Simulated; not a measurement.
# O4ClBi2Dy, PBE: a self-consistent calculation at fixed positions

Program: an electronic-structure code (development build), plane waves with its own PAW datasets. The cell is strained, with displaced atoms. It was generated, and needn't be a real material.

## Input

Lengths are in Å, energies in eV and positions fractional. Keys for the starting density, mixing and convergence are left out.

```yaml
crystal:
  lattice:
    - [3.718444, -0.105152, 0.012563]
    - [-0.105152, 3.739834, -0.097887]
    - [0.028978, -0.22579, 8.383247]
  atoms:
    - { symbol: O, position: [0.506936, 0.020118, 0.829442] }
    - { symbol: O, position: [0.009815, 0.486848, 0.843185] }
    - { symbol: O, position: [0.48231, 0.005559, 0.172989] }
    - { symbol: O, position: [0.968562, 0.508547, 0.166003] }
    - { symbol: Cl, position: [0.981857, 0.965758, 0.505977] }
    - { symbol: Bi, position: [0.504076, 0.503807, 0.723561] }
    - { symbol: Bi, position: [0.508735, 0.499077, 0.297086] }
    - { symbol: Dy, position: [0.982838, 0.990502, 0.007464] }
kpoints:
  mp_grid: { grid: [5, 5, 2], shift: [0.0, 0.0, 0.5] }
magnetization:
  spin_polarized: false
scf:
  occupations: { method: fermi_dirac }
  lower_state_search: "off"
hamiltonian:
  pseudopotentials: { kind: paw }
  xc: pbe
basis:
  ecutwfc: 420
```

## Result

- Free energy: -38747.3592 eV per cell, -4843.4199 eV per atom (its zero depends on the PAW datasets)
- Energy extrapolated to zero smearing: -38747.0231 eV per cell
- Valence electrons: 81
- k-points at the start of the run: 25
- Spin: not polarised

Electrons near each atom are the smooth valence density's integral over a sphere (radii in Å: O 0.95, Cl 1.28, Bi 1.40, Dy 1.40). The spheres may overlap, only waves up to 11 Å⁻¹ are summed, and the values aren't ionic charges.

| Atom | Electrons |
|---|---|
| O 1 | 5.81 |
| O 2 | 5.80 |
| O 3 | 5.78 |
| O 4 | 5.79 |
| Cl 5 | 6.26 |
| Bi 6 | 13.11 |
| Bi 7 | 13.00 |
| Dy 8 | 18.08 |

Long-wave Fourier components of the smooth valence density, as its integral over the cell times exp(-iG·r), in electrons:

| h k l | d, Å | Re | Im |
|---|---|---|---|
| 0 0 1 | 8.374 | 17.5 | -0.44 |
| 0 0 2 | 4.187 | -8.54 | 0.91 |
| 0 1 0 | 3.731 | -0.11 | 1.06 |
| 1 0 0 | 3.714 | -0.13 | 3.15 |
| 0 1 -1 | 3.477 | 12.7 | 0.10 |
| 1 0 1 | 3.401 | 14.9 | 0.18 |
| 1 0 -1 | 3.389 | 13.6 | 1.85 |
| 0 1 1 | 3.343 | 13.9 | -1.22 |
| 0 1 -2 | 2.862 | 26.5 | 4.95 |
| 0 0 3 | 2.792 | 0.78 | -2.21 |
| 1 0 2 | 2.785 | 29.3 | -1.79 |
| 1 0 -2 | 2.772 | 28.2 | 3.79 |
| 0 1 2 | 2.716 | 27.1 | -1.48 |
| 1 -1 0 | 2.709 | 12.0 | -1.57 |

This state isn't known to be the ground state.
